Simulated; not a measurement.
# Cl2B2N2H10, r2SCAN: a self-consistent calculation at fixed positions

Program: an electronic-structure code (development build), plane waves with its own PAW datasets. The cell is strained, with displaced atoms. It was generated, and needn't be a real material.

## Input

Lengths are in Å, energies in eV and positions fractional. Keys for the starting density, mixing and convergence are left out.

```yaml
crystal:
  lattice:
    - [3.417807, 3.000987, -0.071653]
    - [3.425604, -3.009811, -0.018294]
    - [0.111263, 0.074695, -8.267122]
  atoms:
    - { symbol: Cl, position: [0.659189, 0.346796, 0.157316] }
    - { symbol: Cl, position: [0.342353, 0.656926, 0.651648] }
    - { symbol: B, position: [0.853223, 0.141055, 0.97417] }
    - { symbol: B, position: [0.147549, 0.857348, 0.47966] }
    - { symbol: "N", position: [0.105091, 0.897347, 0.044926] }
    - { symbol: "N", position: [0.893213, 0.105234, 0.546488] }
    - { symbol: H, position: [0.973391, 0.317898, 0.908065] }
    - { symbol: H, position: [0.027065, 0.683679, 0.405302] }
    - { symbol: H, position: [0.683699, 0.027958, 0.910993] }
    - { symbol: H, position: [0.312672, 0.971873, 0.407656] }
    - { symbol: H, position: [0.213045, 0.785218, 0.951286] }
    - { symbol: H, position: [0.789138, 0.212287, 0.451984] }
    - { symbol: H, position: [0.013752, 0.7433, 0.114655] }
    - { symbol: H, position: [0.990417, 0.254023, 0.616747] }
    - { symbol: H, position: [0.262022, 0.989694, 0.11803] }
    - { symbol: H, position: [0.739937, 0.010632, 0.615084] }
kpoints:
  mp_grid: { grid: [4, 4, 2], shift: [0.5, 0.0, 0.5] }
magnetization:
  spin_polarized: false
scf:
  occupations: { method: fermi_dirac }
  lower_state_search: "off"
hamiltonian:
  pseudopotentials: { kind: paw }
  xc: r2scan
basis:
  ecutwfc: 500
```

## Result

- Free energy: -3417.1961 eV per cell, -213.5748 eV per atom (its zero depends on the PAW datasets)
- Energy extrapolated to zero smearing: -3417.1961 eV per cell
- Valence electrons: 40
- k-points at the start of the run: 16
- Spin: not polarised

Electrons near each atom are the smooth valence density's integral over a sphere (radii in Å: Cl 1.28, B 1.15, N 1.02, H 0.66). The spheres may overlap, only waves up to 11 Å⁻¹ are summed, and the values aren't ionic charges.

| Atom | Electrons |
|---|---|
| Cl 1 | 6.31 |
| Cl 2 | 6.33 |
| B 3 | 3.68 |
| B 4 | 3.72 |
| N 5 | 5.55 |
| N 6 | 5.59 |
| H 7 | 0.85 |
| H 8 | 0.81 |
| H 9 | 0.87 |
| H 10 | 0.87 |
| H 11 | 0.96 |
| H 12 | 0.95 |
| H 13 | 0.93 |
| H 14 | 0.90 |
| H 15 | 0.84 |
| H 16 | 0.94 |

Long-wave Fourier components of the smooth valence density, as its integral over the cell times exp(-iG·r), in electrons:

| h k l | d, Å | Re | Im |
|---|---|---|---|
| 0 0 1 | 8.264 | -0.18 | -0.04 |
| 0 1 0 | 4.522 | 6.17 | 0.03 |
| 1 0 0 | 4.509 | 6.18 | 0.03 |
| 0 0 2 | 4.132 | 9.83 | -11.2 |
| 1 0 1 | 4.011 | 3.24 | 2.07 |
| 0 1 1 | 3.974 | -2.99 | -1.71 |
| 0 1 -1 | 3.960 | 3.06 | -2.05 |
| 1 0 -1 | 3.907 | -2.92 | 1.81 |
| 1 1 0 | 3.421 | 19.4 | -0.15 |
| 1 1 1 | 3.191 | -0.29 | -0.04 |
| 1 1 -1 | 3.131 | 0.01 | -0.05 |
| 1 0 2 | 3.094 | 8.27 | 1.07 |
| 0 1 2 | 3.057 | 8.54 | 1.46 |
| 0 1 -2 | 3.044 | 8.29 | -1.05 |

This state isn't known to be the ground state.
